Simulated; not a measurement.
# SrGe2Cd2, PBE: a self-consistent calculation at fixed positions

Program: an electronic-structure code (development build), plane waves with its own PAW datasets. The cell is strained, with displaced atoms. It was generated, and needn't be a real material.

## Input

Lengths are in Å, energies in eV and positions fractional. Keys for the starting density, mixing and convergence are left out.

```yaml
crystal:
  lattice:
    - [0.010231, 4.587758, -0.032095]
    - [4.721294, 0.010231, 0.052435]
    - [2.298897, 2.339923, -6.048516]
  atoms:
    - { symbol: Sr, position: [0.992232, 0.98251, 0.020474] }
    - { symbol: Ge, position: [0.4203, 0.364563, 0.232132] }
    - { symbol: Ge, position: [0.690715, 0.609177, 0.769069] }
    - { symbol: Cd, position: [0.693675, 0.289214, 0.494957] }
    - { symbol: Cd, position: [0.277301, 0.704276, 0.517817] }
kpoints:
  mp_grid: { grid: [4, 4, 3], shift: [0.5, 0.5, 0.0] }
magnetization:
  spin_polarized: false
scf:
  occupations: { method: fermi_dirac }
  lower_state_search: "off"
hamiltonian:
  pseudopotentials: { kind: paw }
  xc: pbe
basis:
  ecutwfc: 420
```

## Result

- Free energy: -28644.0103 eV per cell, -5728.8021 eV per atom (its zero depends on the PAW datasets)
- Energy extrapolated to zero smearing: -28643.9780 eV per cell
- Valence electrons: 78
- k-points at the start of the run: 24
- Spin: not polarised

Electrons near each atom are the smooth valence density's integral over a sphere (radii in Å: Sr 1.40, Ge 1.40, Cd 1.40). The spheres may overlap, only waves up to 11 Å⁻¹ are summed, and the values aren't ionic charges.

| Atom | Electrons |
|---|---|
| Sr 1 | 7.96 |
| Ge 2 | 12.85 |
| Ge 3 | 12.81 |
| Cd 4 | 18.85 |
| Cd 5 | 18.81 |

Long-wave Fourier components of the smooth valence density, as its integral over the cell times exp(-iG·r), in electrons:

| h k l | d, Å | Re | Im |
|---|---|---|---|
| 0 0 1 | 6.057 | -25.0 | 0.41 |
| 0 1 0 | 4.432 | -18.7 | -0.83 |
| 0 1 1 | 4.366 | -5.00 | -1.65 |
| 1 0 1 | 4.310 | -0.68 | 6.56 |
| 1 0 0 | 4.271 | -16.2 | 4.72 |
| 1 1 1 | 3.297 | -4.04 | -7.23 |
| 1 -1 0 | 3.282 | -1.12 | -10.5 |
| 0 1 -1 | 3.103 | 25.7 | 2.70 |
| 1 0 2 | 3.052 | 2.43 | -4.31 |
| 0 1 2 | 3.035 | 11.8 | 0.32 |
| 0 0 2 | 3.029 | 12.1 | -3.19 |
| 1 0 -1 | 3.010 | 21.8 | -2.88 |
| 1 -1 1 | 2.917 | 29.4 | -1.73 |
| 1 1 0 | 2.903 | 29.6 | 3.88 |

This state isn't known to be the ground state.
